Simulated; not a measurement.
# AgRbO2, r2SCAN: a self-consistent calculation at fixed positions

Program: an electronic-structure code (development build), plane waves with its own PAW datasets. The cell is a known structure type with other elements put in, at an estimated volume. It was generated, and needn't be a real material.

## Input

Lengths are in Å, energies in eV and positions fractional. Keys for the starting density, mixing and convergence are left out.

```yaml
crystal:
  lattice:
    - [3.432894, 0.0, 0.0]
    - [-1.716447, 2.97298, 0.0]
    - [-1.716447, 0.990993, 6.256478]
  atoms:
    - { symbol: Ag, position: [0.5, 0.5, 0.5] }
    - { symbol: Rb, position: [0.0, 0.0, 0.0] }
    - { symbol: O, position: [0.22, 0.78, 0.66] }
    - { symbol: O, position: [0.78, 0.22, 0.34] }
kpoints:
  mp_grid: { grid: [6, 6, 3], shift: [0.5, 0.5, 0.0] }
magnetization:
  spin_polarized: false
scf:
  occupations: { method: methfessel_paxton, width: 0.0741 }
  lower_state_search: "off"
hamiltonian:
  pseudopotentials: { kind: paw }
  xc: r2scan
basis:
  ecutwfc: 500
```

## Result

- Free energy: -12015.8617 eV per cell, -3003.9654 eV per atom (its zero depends on the PAW datasets)
- Energy extrapolated to zero smearing: -12015.8617 eV per cell
- Valence electrons: 40
- k-points at the start of the run: 33
- Spin: not polarised

Electrons near each atom are the smooth valence density's integral over a sphere (radii in Å: Ag 1.40, Rb 1.40, O 0.95). The spheres may overlap, only waves up to 11 Å⁻¹ are summed, and the values aren't ionic charges.

| Atom | Electrons |
|---|---|
| Ag 1 | 18.04 |
| Rb 2 | 7.52 |
| O 3 | 5.53 |
| O 4 | 5.53 |

Long-wave Fourier components of the smooth valence density, as the integral over the cell of the density times exp(-iG·r), in electrons:

| h k l | d, Å | Re | Im |
|---|---|---|---|
| 0 0 1 | 6.256 | -15.9 | 0.00 |
| 0 0 2 | 3.128 | 13.2 | 0.00 |
| 0 1 0 | 2.936 | -6.63 | 0.00 |
| 1 0 0 | 2.936 | -6.63 | 0.00 |
| 1 -1 -1 | 2.936 | -6.63 | 0.00 |
| 0 1 1 | 2.834 | 7.83 | 0.00 |
| 1 0 -1 | 2.834 | 7.83 | 0.00 |
| 1 -1 0 | 2.834 | 7.84 | 0.00 |
| 0 1 -1 | 2.511 | 19.7 | 0.00 |
| 1 0 1 | 2.511 | 19.7 | 0.00 |
| 1 -1 -2 | 2.511 | 19.7 | 0.00 |
| 1 0 -2 | 2.331 | -1.57 | 0.00 |
| 1 -1 1 | 2.331 | -1.57 | 0.00 |
| 0 1 2 | 2.331 | -1.57 | 0.00 |

This state isn't known to be the ground state.
